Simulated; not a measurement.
# S8Mg2Sc4, a composed functional: a self-consistent calculation at fixed positions

Program: an electronic-structure code (development build), plane waves with its own PAW datasets. The cell is strained, with displaced atoms. It was generated, and needn't be a real material.

## Input

Lengths are in Å, energies in eV and positions fractional. Keys for the starting density, mixing and convergence are left out.

```yaml
crystal:
  lattice:
    - [0.01951, 5.556961, 5.408291]
    - [5.633288, 0.099827, 5.327975]
    - [5.688548, 5.531904, 0.044567]
  atoms:
    - { symbol: S, position: [0.387723, 0.377827, 0.385485] }
    - { symbol: S, position: [0.395888, 0.86622, 0.872163] }
    - { symbol: S, position: [0.375046, 0.381295, 0.856054] }
    - { symbol: S, position: [0.869805, 0.397098, 0.870375] }
    - { symbol: S, position: [0.855984, 0.377976, 0.382922] }
    - { symbol: S, position: [0.86916, 0.871644, 0.873192] }
    - { symbol: S, position: [0.389548, 0.854197, 0.380379] }
    - { symbol: S, position: [0.87518, 0.864613, 0.391478] }
    - { symbol: Mg, position: [0.984643, 0.017364, 0.996592] }
    - { symbol: Mg, position: [0.262564, 0.242861, 0.247518] }
    - { symbol: Sc, position: [0.625736, 0.624745, 0.620523] }
    - { symbol: Sc, position: [0.131985, 0.625495, 0.625922] }
    - { symbol: Sc, position: [0.623409, 0.629234, 0.118185] }
    - { symbol: Sc, position: [0.615842, 0.113419, 0.636341] }
kpoints:
  mp_grid: { grid: [3, 3, 3], shift: [0.5, 0.0, 0.0] }
magnetization:
  spin_polarized: false
scf:
  occupations: { method: gaussian, width: 0.2173 }
  lower_state_search: "off"
hamiltonian:
  pseudopotentials: { kind: paw }
  xc: { exchange: rpbe, correlation: lda }
basis:
  ecutwfc: 420
```

## Result

- Free energy: -19932.5790 eV per cell, -1423.7556 eV per atom (its zero depends on the PAW datasets)
- Energy extrapolated to zero smearing: -19932.5790 eV per cell
- Valence electrons: 112
- k-points at the start of the run: 14
- Spin: not polarised

Electrons near each atom are the smooth valence density's integral over a sphere (radii in Å: S 1.32, Mg 1.40, Sc 1.40). The spheres may overlap, only waves up to 11 Å⁻¹ are summed, and the values aren't ionic charges.

| Atom | Electrons |
|---|---|
| S 1 | 5.44 |
| S 2 | 5.46 |
| S 3 | 5.45 |
| S 4 | 5.47 |
| S 5 | 5.40 |
| S 6 | 5.44 |
| S 7 | 5.47 |
| S 8 | 5.43 |
| Mg 9 | 8.95 |
| Mg 10 | 8.90 |
| Sc 11 | 9.36 |
| Sc 12 | 9.37 |
| Sc 13 | 9.38 |
| Sc 14 | 9.40 |

Long-wave Fourier components of the smooth valence density, as its integral over the cell times exp(-iG·r), in electrons:

| h k l | d, Å | Re | Im |
|---|---|---|---|
| 1 1 1 | 6.406 | -6.09 | -6.16 |
| 1 0 0 | 6.378 | -7.41 | 6.31 |
| 0 0 1 | 6.333 | -5.09 | 6.56 |
| 0 1 0 | 6.251 | -5.02 | 5.67 |
| 0 1 1 | 5.651 | 0.39 | -1.21 |
| 1 0 1 | 5.493 | 0.67 | 1.49 |
| 1 1 0 | 5.345 | -1.03 | 0.12 |
| 1 1 2 | 3.966 | 15.8 | -1.36 |
| 1 -1 0 | 3.912 | 15.5 | 1.40 |
| 1 0 -1 | 3.896 | 15.5 | 0.95 |
| 2 1 1 | 3.876 | 15.6 | 2.05 |
| 1 2 1 | 3.870 | 15.6 | -1.18 |
| 0 1 -1 | 3.787 | 15.5 | -1.06 |
| 1 2 2 | 3.394 | 18.0 | -16.2 |

This state isn't known to be the ground state.
